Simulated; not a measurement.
# B3Pt6La3, a composed functional: a self-consistent calculation at fixed positions

Program: an electronic-structure code (development build), plane waves with its own PAW datasets. The cell is a known structure type with other elements put in, at an estimated volume. It was generated, and needn't be a real material.

## Input

Lengths are in Å, energies in eV and positions fractional. Keys for the starting density, mixing and convergence are left out.

```yaml
crystal:
  lattice:
    - [2.780819, 4.816514, 0.0]
    - [-2.780819, 4.816514, 0.0]
    - [0.0, 0.0, 8.07956]
  atoms:
    - { symbol: B, position: [0.5, 0.5, 0.5] }
    - { symbol: B, position: [0.5, 0.0, 0.83333] }
    - { symbol: B, position: [0.0, 0.5, 0.16667] }
    - { symbol: Pt, position: [0.1502, 0.1502, 0.0] }
    - { symbol: Pt, position: [0.8498, 0.3004, 0.33333] }
    - { symbol: Pt, position: [0.6996, 0.1502, 0.66667] }
    - { symbol: Pt, position: [0.8498, 0.8498, 0.0] }
    - { symbol: Pt, position: [0.1502, 0.6996, 0.33333] }
    - { symbol: Pt, position: [0.3004, 0.8498, 0.66667] }
    - { symbol: La, position: [0.5, 0.5, 0.0] }
    - { symbol: La, position: [0.5, 0.0, 0.33333] }
    - { symbol: La, position: [0.0, 0.5, 0.66667] }
kpoints:
  mp_grid: { grid: [4, 4, 3], shift: [0.0, 0.0, 0.5] }
magnetization:
  spin_polarized: false
scf:
  occupations: { method: fermi_dirac }
  lower_state_search: "off"
hamiltonian:
  pseudopotentials: { kind: paw }
  xc: { exchange: { b88: 0.66, pbe: 0.34 }, correlation: pbe }
basis:
  ecutwfc: 420
```

## Result

- Free energy: -94576.5372 eV per cell, -7881.3781 eV per atom (its zero depends on the PAW datasets)
- Energy extrapolated to zero smearing: -94576.4775 eV per cell
- Valence electrons: 150
- k-points at the start of the run: 8
- Spin: not polarised

Electrons near each atom are the smooth valence density's integral over a sphere (radii in Å: B 1.15, Pt 1.40, La 1.40). The spheres may overlap, only waves up to 11 Å⁻¹ are summed, and the values aren't ionic charges.

| Atom | Electrons |
|---|---|
| B 1 | 3.00 |
| B 2 | 3.00 |
| B 3 | 3.00 |
| Pt 4 | 17.11 |
| Pt 5 | 17.10 |
| Pt 6 | 17.10 |
| Pt 7 | 17.11 |
| Pt 8 | 17.10 |
| Pt 9 | 17.10 |
| La 10 | 8.24 |
| La 11 | 8.24 |
| La 12 | 8.24 |

Long-wave Fourier components of the smooth valence density, as its integral over the cell times exp(-iG·r), in electrons:

| h k l | d, Å | Re | Im |
|---|---|---|---|
| 1 1 0 | 4.816 | 15.9 | 0.00 |
| 0 1 0 | 4.816 | 15.9 | 0.00 |
| 1 0 0 | 4.816 | 15.9 | 0.00 |
| 1 1 1 | 4.137 | -16.2 | 0.00 |
| 1 1 -1 | 4.137 | -16.2 | 0.00 |
| 0 1 1 | 4.137 | 8.10 | 14.0 |
| 0 1 -1 | 4.137 | 8.10 | -14.0 |
| 1 0 1 | 4.137 | 8.10 | -14.0 |
| 1 0 -1 | 4.137 | 8.10 | 14.0 |
| 0 1 2 | 3.095 | 4.43 | -7.68 |
| 0 1 -2 | 3.095 | 4.43 | 7.68 |
| 1 0 2 | 3.095 | 4.43 | 7.68 |
| 1 0 -2 | 3.095 | 4.43 | -7.68 |
| 1 1 2 | 3.095 | -8.87 | 0.00 |

This state isn't known to be the ground state.
